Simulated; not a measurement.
# Mo4Al4B4, PBEsol: a self-consistent calculation at fixed positions

Program: an electronic-structure code (development build), plane waves with its own PAW datasets. The cell is a slab in vacuum. It was generated, and needn't be a real material.

## Input

Lengths are in Å, energies in eV and positions fractional. Keys for the starting density, mixing and convergence are left out.

```yaml
crystal:
  lattice:
    - [3.240384, 0.0, 0.0]
    - [-0.149603, -3.080361, 0.0]
    - [0.0, 0.0, 29.59061472]
  atoms:
    - { symbol: Mo, position: [0.273514, 0.633266, 0.32949631] }
    - { symbol: Mo, position: [0.768109, 0.707816, 0.57263094] }
    - { symbol: Mo, position: [0.384235, 0.267165, 0.41836674] }
    - { symbol: Mo, position: [0.762728, 0.330195, 0.66027307] }
    - { symbol: Al, position: [0.774234, 0.722684, 0.47474062] }
    - { symbol: Al, position: [0.384919, 0.811778, 0.71274676] }
    - { symbol: Al, position: [0.806558, 0.249599, 0.28725324] }
    - { symbol: Al, position: [0.283755, 0.239707, 0.51933399] }
    - { symbol: B, position: [0.793067, 0.77182, 0.38985296] }
    - { symbol: B, position: [0.335281, 0.809952, 0.63438987] }
    - { symbol: B, position: [0.804662, 0.211555, 0.36237858] }
    - { symbol: B, position: [0.2408, 0.273136, 0.60406789] }
kpoints:
  mp_grid: { grid: [6, 6, 1], shift: [0.5, 0.0, 0.0] }
magnetization:
  spin_polarized: false
scf:
  occupations: { method: fermi_dirac }
  lower_state_search: "off"
hamiltonian:
  pseudopotentials: { kind: paw }
  xc: pbesol
efield:
  axis: 3
  dipole_correction: true
basis:
  ecutwfc: 420
```

## Result

- Free energy: -22298.9000 eV per cell, -1858.2417 eV per atom (its zero depends on the PAW datasets)
- Energy extrapolated to zero smearing: -22298.8191 eV per cell
- Valence electrons: 80
- k-points at the start of the run: 18
- Spin: not polarised

Electrons near each atom are the smooth valence density's integral over a sphere (radii in Å: Mo 1.40, Al 1.40, B 1.15). The spheres may overlap, only waves up to 11 Å⁻¹ are summed, and the values aren't ionic charges.

| Atom | Electrons |
|---|---|
| Mo 1 | 13.09 |
| Mo 2 | 12.90 |
| Mo 3 | 13.03 |
| Mo 4 | 13.07 |
| Al 5 | 2.52 |
| Al 6 | 2.17 |
| Al 7 | 2.53 |
| Al 8 | 2.51 |
| B 9 | 3.37 |
| B 10 | 3.30 |
| B 11 | 3.48 |
| B 12 | 3.24 |

Long-wave Fourier components of the smooth valence density, as the integral over the cell of the density times exp(-iG·r), in electrons:

| h k l | d, Å | Re | Im |
|---|---|---|---|
| 0 0 1 | 29.591 | -54.5 | -1.39 |
| 0 0 2 | 14.795 | 3.08 | 0.27 |
| 0 0 3 | 9.864 | 28.9 | 2.30 |
| 0 0 4 | 7.398 | -25.3 | -3.02 |
| 0 0 5 | 5.918 | 6.80 | 1.03 |
| 0 0 6 | 4.932 | 1.34 | 0.66 |
| 0 0 7 | 4.227 | 5.84 | 0.94 |
| 0 0 8 | 3.699 | -16.1 | -4.55 |
| 0 0 9 | 3.288 | 16.6 | 5.69 |
| 1 0 0 | 3.237 | -6.07 | 3.14 |
| 1 0 1 | 3.217 | -10.8 | -0.02 |
| 1 0 -1 | 3.217 | 20.5 | -6.38 |
| 1 0 2 | 3.162 | 16.8 | -2.82 |
| 1 0 -2 | 3.162 | -20.9 | 8.32 |

This state isn't known to be the ground state.
